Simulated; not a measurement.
# B2Co3Hf, PBE: a self-consistent calculation at fixed positions

Program: an electronic-structure code (development build), plane waves with its own PAW datasets. The cell is strained, with displaced atoms. It was generated, and needn't be a real material.

## Input

Lengths are in Å, energies in eV and positions fractional. Keys for the starting density, mixing and convergence are left out.

```yaml
crystal:
  lattice:
    - [2.385773, 4.361624, 0.078239]
    - [-2.331378, 4.330219, -0.005701]
    - [0.052653, 0.02627, 3.027688]
  atoms:
    - { symbol: B, position: [0.342355, 0.345914, 0.9876] }
    - { symbol: B, position: [0.708976, 0.586752, 0.966195] }
    - { symbol: Co, position: [0.489743, 0.522711, 0.426397] }
    - { symbol: Co, position: [0.497514, 0.956609, 0.519651] }
    - { symbol: Co, position: [0.989089, 0.519382, 0.531999] }
    - { symbol: Hf, position: [0.992618, 0.016562, 0.074489] }
kpoints:
  mp_grid: { grid: [4, 5, 6], shift: [0.0, 0.0, 0.5] }
magnetization:
  spin_polarized: false
scf:
  occupations: { method: fermi_dirac }
  lower_state_search: "off"
hamiltonian:
  pseudopotentials: { kind: paw }
  xc: pbe
basis:
  ecutwfc: 420
```

## Result

- Free energy: -31413.2222 eV per cell, -5235.5370 eV per atom (its zero depends on the PAW datasets)
- Energy extrapolated to zero smearing: -31413.1583 eV per cell
- Valence electrons: 83
- k-points at the start of the run: 60
- Spin: not polarised

Electrons near each atom are the smooth valence density's integral over a sphere (radii in Å: B 1.15, Co 1.39, Hf 1.40). The spheres may overlap, only waves up to 11 Å⁻¹ are summed, and the values aren't ionic charges.

| Atom | Electrons |
|---|---|
| B 1 | 3.00 |
| B 2 | 3.55 |
| Co 3 | 17.85 |
| Co 4 | 17.43 |
| Co 5 | 17.77 |
| Hf 6 | 24.09 |

Long-wave Fourier components of the smooth valence density, as its integral over the cell times exp(-iG·r), in electrons:

| h k l | d, Å | Re | Im |
|---|---|---|---|
| 1 1 0 | 4.345 | 5.60 | -5.84 |
| 1 0 0 | 4.166 | 4.63 | 1.07 |
| 0 1 0 | 4.123 | 2.99 | 4.92 |
| 0 0 1 | 3.026 | -18.0 | -9.04 |
| 1 1 1 | 2.503 | 24.3 | -13.1 |
| 1 0 1 | 2.495 | 22.6 | -0.10 |
| 2 1 0 | 2.482 | 5.08 | 2.94 |
| 0 1 -1 | 2.466 | 22.7 | -4.62 |
| 1 1 -1 | 2.464 | 24.7 | 18.1 |
| 1 2 0 | 2.454 | 6.88 | -7.41 |
| 0 1 1 | 2.413 | 21.0 | -10.1 |
| 1 0 -1 | 2.404 | 22.6 | 1.66 |
| 1 -1 0 | 2.357 | 5.03 | 4.46 |
| 2 2 0 | 2.173 | 40.9 | 1.30 |

This state isn't known to be the ground state.
